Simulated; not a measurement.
# NiI2, CAM-B3LYP: a self-consistent calculation at fixed positions

Program: an electronic-structure code (development build), plane waves with its own PAW datasets. The cell is strained, with displaced atoms. It was generated, and needn't be a real material.

## Input

Lengths are in Å, energies in eV and positions fractional. Keys for the starting density, mixing and convergence are left out.

```yaml
crystal:
  lattice:
    - [3.880408, -0.016995, -0.014057]
    - [-1.954922, 3.359046, -0.007525]
    - [-1.968725, 1.097115, 6.47502]
  atoms:
    - { symbol: Ni, position: [0.924254, 0.977618, 0.011772], spin: 2.0 }
    - { symbol: I, position: [0.309817, 0.856722, 0.726547], spin: 0.0 }
    - { symbol: I, position: [0.767557, 0.215609, 0.226159], spin: 0.0 }
kpoints:
  mp_grid: { grid: [6, 5, 3], shift: [0, 0, 0] }
magnetization:
  spin_polarized: true
scf:
  occupations: { method: fermi_dirac }
hamiltonian:
  pseudopotentials: { kind: paw }
  xc: cam_b3lyp
basis:
  ecutwfc: 420
```

## Result

- Free energy: -20919.4578 eV per cell, -6973.1526 eV per atom (its zero depends on the PAW datasets)
- Energy extrapolated to zero smearing: -20919.4578 eV per cell
- Valence electrons: 52
- k-points at the start of the run: 46
- Spin: collinear
- Total spin moment of the cell: about 2.0 μB

Electrons near each atom are the smooth valence density's integral over a sphere (radii in Å: Ni 1.38, I 1.40). The spheres may overlap, only waves up to 11 Å⁻¹ are summed, and the values aren't ionic charges. The spin moments are the program's own, from other spheres that don't overlap.

| Atom | Electrons | Spin moment, μB |
|---|---|---|
| Ni 1 | 17.37 | 1.50 |
| I 2 | 15.18 | 0.14 |
| I 3 | 15.27 | 0.10 |

Long-wave Fourier components of the smooth valence density, as its integral over the cell times exp(-iG·r), in electrons:

| h k l | d, Å | Re | Im |
|---|---|---|---|
| 0 0 1 | 6.473 | 16.6 | -1.15 |
| 1 -1 -1 | 3.322 | 6.23 | 6.72 |
| 0 1 0 | 3.306 | 23.1 | -0.15 |
| 1 0 0 | 3.291 | 9.61 | 7.12 |
| 0 0 2 | 3.236 | -6.87 | -8.41 |
| 1 -1 0 | 3.182 | -7.26 | 4.93 |
| 1 0 -1 | 3.173 | -7.73 | 15.4 |
| 0 1 1 | 3.159 | -5.26 | 2.42 |
| 1 -1 -2 | 2.771 | 28.5 | 0.57 |
| 0 1 -1 | 2.769 | 28.5 | -3.39 |
| 1 0 1 | 2.741 | 30.2 | 3.33 |
| 1 0 -2 | 2.548 | 11.9 | 6.17 |
| 1 -1 1 | 2.543 | 17.1 | 3.91 |
| 0 1 2 | 2.526 | 4.84 | -0.60 |

This state isn't known to be the ground state.
